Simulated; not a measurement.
# ReBr6K2, r2SCAN: a self-consistent calculation at fixed positions

Program: an electronic-structure code (development build), plane waves with its own PAW datasets. The cell is a slab in vacuum. It was generated, and needn't be a real material.

## Input

Lengths are in Å, energies in eV and positions fractional. Keys for the starting density, mixing and convergence are left out.

```yaml
crystal:
  lattice:
    - [6.997281, 0.0, 0.0]
    - [3.328144, -6.378225, 0.0]
    - [0.0, 0.0, 20.01279715]
  atoms:
    - { symbol: Re, position: [0.842495, 0.83063, 0.5049953] }
    - { symbol: Br, position: [0.021742, 0.983307, 0.57423674] }
    - { symbol: Br, position: [0.033588, 0.500554, 0.57365427] }
    - { symbol: Br, position: [0.685573, 0.691986, 0.42472824] }
    - { symbol: Br, position: [0.693404, 0.16646, 0.43223184] }
    - { symbol: Br, position: [0.535143, 0.989738, 0.57527177] }
    - { symbol: Br, position: [0.163416, 0.64419, 0.42733396] }
    - { symbol: K, position: [0.157715, 0.157761, 0.42642465] }
    - { symbol: K, position: [0.558751, 0.484006, 0.57520053] }
kpoints:
  mp_grid: { grid: [3, 3, 1], shift: [0.0, 0.0, 0.0] }
magnetization:
  spin_polarized: false
scf:
  occupations: { method: gaussian, width: 0.2943 }
  lower_state_search: "off"
hamiltonian:
  pseudopotentials: { kind: paw }
  xc: r2scan
efield:
  axis: 3
  dipole_correction: true
basis:
  ecutwfc: 500
```

## Result

- Free energy: -30731.5890 eV per cell, -3414.6210 eV per atom (its zero depends on the PAW datasets)
- Energy extrapolated to zero smearing: -30731.3820 eV per cell
- Valence electrons: 75
- k-points at the start of the run: 5
- Spin: not polarised

Electrons near each atom are the smooth valence density's integral over a sphere (radii in Å: Re 1.40, Br 1.40, K 1.40). The spheres may overlap, only waves up to 11 Å⁻¹ are summed, and the values aren't ionic charges.

| Atom | Electrons |
|---|---|
| Re 1 | 13.63 |
| Br 2 | 6.18 |
| Br 3 | 6.14 |
| Br 4 | 6.19 |
| Br 5 | 6.13 |
| Br 6 | 6.21 |
| Br 7 | 6.14 |
| K 8 | 7.79 |
| K 9 | 7.78 |

Long-wave Fourier components of the smooth valence density, as the integral over the cell of the density times exp(-iG·r), in electrons:

| h k l | d, Å | Re | Im |
|---|---|---|---|
| 0 0 1 | 20.013 | -67.5 | 0.82 |
| 0 0 2 | 10.006 | 47.6 | -1.32 |
| 0 0 3 | 6.671 | -22.3 | 1.39 |
| 0 1 0 | 6.378 | 5.87 | 10.2 |
| 1 0 0 | 6.204 | 8.63 | 12.1 |
| 0 1 1 | 6.077 | -6.64 | -11.0 |
| 0 1 -1 | 6.077 | -5.01 | -8.97 |
| 1 1 0 | 6.065 | -5.60 | 10.2 |
| 1 0 1 | 5.925 | -9.80 | -13.3 |
| 1 0 -1 | 5.925 | -6.80 | -10.2 |
| 1 1 1 | 5.805 | 4.53 | -8.91 |
| 1 1 -1 | 5.805 | 6.33 | -11.4 |
| 0 1 2 | 5.378 | 7.33 | 11.4 |
| 0 1 -2 | 5.378 | 4.05 | 7.49 |

This state isn't known to be the ground state.
